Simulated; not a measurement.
# VCl2Se2Nd2, r2SCAN: a self-consistent calculation at fixed positions

Program: an electronic-structure code (development build), plane waves with its own PAW datasets. The cell is a stack of two films. It was generated, and needn't be a real material.

## Input

Lengths are in Å, energies in eV and positions fractional. Keys for the starting density, mixing and convergence are left out.

```yaml
crystal:
  lattice:
    - [5.157679, -0.004403, 0.000357]
    - [-0.003422, 3.986738, -0.003479]
    - [0.000657, -0.008238, 9.497551]
  atoms:
    - { symbol: V, position: [0.588273, 0.879504, 0.185199], spin: 2.0 }
    - { symbol: Cl, position: [0.85939, 0.378037, 0.300272], spin: 0.0 }
    - { symbol: Cl, position: [0.339776, 0.374192, 0.058681], spin: 0.0 }
    - { symbol: Se, position: [0.703957, 0.141281, 0.560953], spin: 0.0 }
    - { symbol: Se, position: [0.187812, 0.647123, 0.850357], spin: 0.0 }
    - { symbol: Nd, position: [0.193136, 0.644809, 0.557434], spin: 3.0 }
    - { symbol: Nd, position: [0.693792, 0.142212, 0.846986], spin: 3.0 }
kpoints:
  mp_grid: { grid: [4, 5, 2], shift: [0.0, 0.5, 0.0] }
magnetization:
  spin_polarized: true
scf:
  occupations: { method: fermi_dirac, width: 0.073 }
hamiltonian:
  pseudopotentials: { kind: paw }
  xc: r2scan
basis:
  ecutwfc: 500
```

## Result

- Free energy: -30739.7730 eV per cell, -4391.3961 eV per atom (its zero depends on the PAW datasets)
- Energy extrapolated to zero smearing: -30739.7291 eV per cell
- Valence electrons: 87
- k-points at the start of the run: 22
- Spin: collinear
- Total spin moment of the cell: about 11.0 μB

Electrons near each atom are the smooth valence density's integral over a sphere (radii in Å: V 1.40, Cl 1.28, Se 1.40, Nd 1.40). The spheres may overlap, only waves up to 11 Å⁻¹ are summed, and the values aren't ionic charges. The spin moments are the program's own, from other spheres that don't overlap.

| Atom | Electrons | Spin moment, μB |
|---|---|---|
| V 1 | 11.69 | 2.92 |
| Cl 2 | 6.25 | -0.01 |
| Cl 3 | 6.33 | -0.03 |
| Se 4 | 15.16 | -0.06 |
| Se 5 | 15.21 | -0.06 |
| Nd 6 | 11.53 | 3.50 |
| Nd 7 | 11.55 | 3.43 |

Long-wave Fourier components of the smooth valence density, as its integral over the cell times exp(-iG·r), in electrons:

| h k l | d, Å | Re | Im |
|---|---|---|---|
| 0 0 1 | 9.498 | -0.86 | 13.2 |
| 1 0 0 | 5.158 | -7.25 | 5.89 |
| 0 0 2 | 4.749 | 1.85 | -2.10 |
| 1 0 1 | 4.533 | 2.75 | -1.84 |
| 1 0 -1 | 4.532 | -13.9 | -16.1 |
| 0 1 0 | 3.987 | 0.90 | 0.41 |
| 0 1 -1 | 3.678 | -3.42 | 8.20 |
| 0 1 1 | 3.674 | -2.63 | 2.81 |
| 1 0 2 | 3.494 | 6.55 | 6.41 |
| 1 0 -2 | 3.493 | -5.55 | -16.0 |
| 0 0 3 | 3.166 | -28.9 | 23.6 |
| 1 -1 0 | 3.157 | -37.2 | 20.2 |
| 1 1 0 | 3.152 | 10.3 | 29.4 |
| 0 1 -2 | 3.056 | 0.35 | 1.94 |

This state isn't known to be the ground state. An open f shell has many self-consistent states, and a run often ends in a higher one.
